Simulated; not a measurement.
# Mo2Rb4O8, PBE: a self-consistent calculation at fixed positions

Program: an electronic-structure code (development build), plane waves with its own PAW datasets. The cell matches entry 2107023 of the Crystallography Open Database, at 0.974 times its volume per atom.

## Input

Lengths are in Å, energies in eV and positions fractional. Keys for the starting density, mixing and convergence are left out.

```yaml
crystal:
  lattice:
    - [0.0, 6.198521, 0.0]
    - [6.354649, -3.099261, 0.0]
    - [3.363786, 0.0, -7.008205]
  atoms:
    - { symbol: Mo, position: [0.174, 0.348, 0.773] }
    - { symbol: Mo, position: [0.826, 0.652, 0.227] }
    - { symbol: Rb, position: [0.515, 0.03, 0.763] }
    - { symbol: Rb, position: [0.485, 0.97, 0.237] }
    - { symbol: O, position: [0.336, 0.672, 0.623] }
    - { symbol: O, position: [0.664, 0.328, 0.377] }
    - { symbol: O, position: [0.084, 0.168, 0.649] }
    - { symbol: O, position: [0.916, 0.832, 0.351] }
    - { symbol: Rb, position: [0.848, 0.696, 0.731] }
    - { symbol: Rb, position: [0.152, 0.304, 0.269] }
    - { symbol: O, position: [0.38, 0.282, 0.926] }
    - { symbol: O, position: [0.098, 0.718, 0.074] }
    - { symbol: O, position: [0.62, 0.718, 0.074] }
    - { symbol: O, position: [0.902, 0.282, 0.926] }
kpoints:
  mp_grid: { grid: [4, 3, 3], shift: [0.5, 0.0, 0.5] }
magnetization:
  spin_polarized: false
scf:
  occupations: { method: fermi_dirac }
  lower_state_search: "off"
hamiltonian:
  pseudopotentials: { kind: paw }
  xc: pbe
basis:
  ecutwfc: 420
```

## Result

- Free energy: -27530.1924 eV per cell, -1966.4423 eV per atom (its zero depends on the PAW datasets)
- Energy extrapolated to zero smearing: -27530.1924 eV per cell
- Valence electrons: 112
- k-points at the start of the run: 18
- Spin: not polarised

Electrons near each atom are the smooth valence density's integral over a sphere (radii in Å: Mo 1.40, Rb 1.40, O 0.95). The spheres may overlap, only waves up to 11 Å⁻¹ are summed, and the values aren't ionic charges.

| Atom | Electrons |
|---|---|
| Mo 1 | 13.85 |
| Mo 2 | 13.85 |
| Rb 3 | 7.49 |
| Rb 4 | 7.49 |
| O 5 | 5.62 |
| O 6 | 5.62 |
| O 7 | 5.70 |
| O 8 | 5.70 |
| Rb 9 | 7.49 |
| Rb 10 | 7.49 |
| O 11 | 5.65 |
| O 12 | 5.65 |
| O 13 | 5.65 |
| O 14 | 5.65 |

Long-wave Fourier components of the smooth valence density, as its integral over the cell times exp(-iG·r), in electrons:

| h k l | d, Å | Re | Im |
|---|---|---|---|
| 0 0 1 | 7.008 | 8.55 | 0.00 |
| 0 1 1 | 5.845 | 15.0 | 0.00 |
| 0 1 0 | 5.729 | -8.28 | 0.00 |
| 1 0 0 | 5.452 | 9.37 | 0.00 |
| 1 -1 0 | 5.452 | 9.37 | 0.00 |
| 1 0 1 | 4.810 | 17.2 | 0.00 |
| 1 -1 -1 | 4.810 | 17.2 | 0.00 |
| 1 -1 1 | 3.929 | -18.4 | 0.00 |
| 1 0 -1 | 3.929 | -18.4 | 0.00 |
| 0 1 2 | 3.812 | 22.7 | 0.00 |
| 0 1 -1 | 3.717 | -19.7 | 0.00 |
| 0 0 2 | 3.504 | -26.9 | 0.00 |
| 1 1 1 | 3.479 | -9.40 | 0.00 |
| 1 -2 -1 | 3.479 | -9.40 | 0.00 |

This state isn't known to be the ground state.
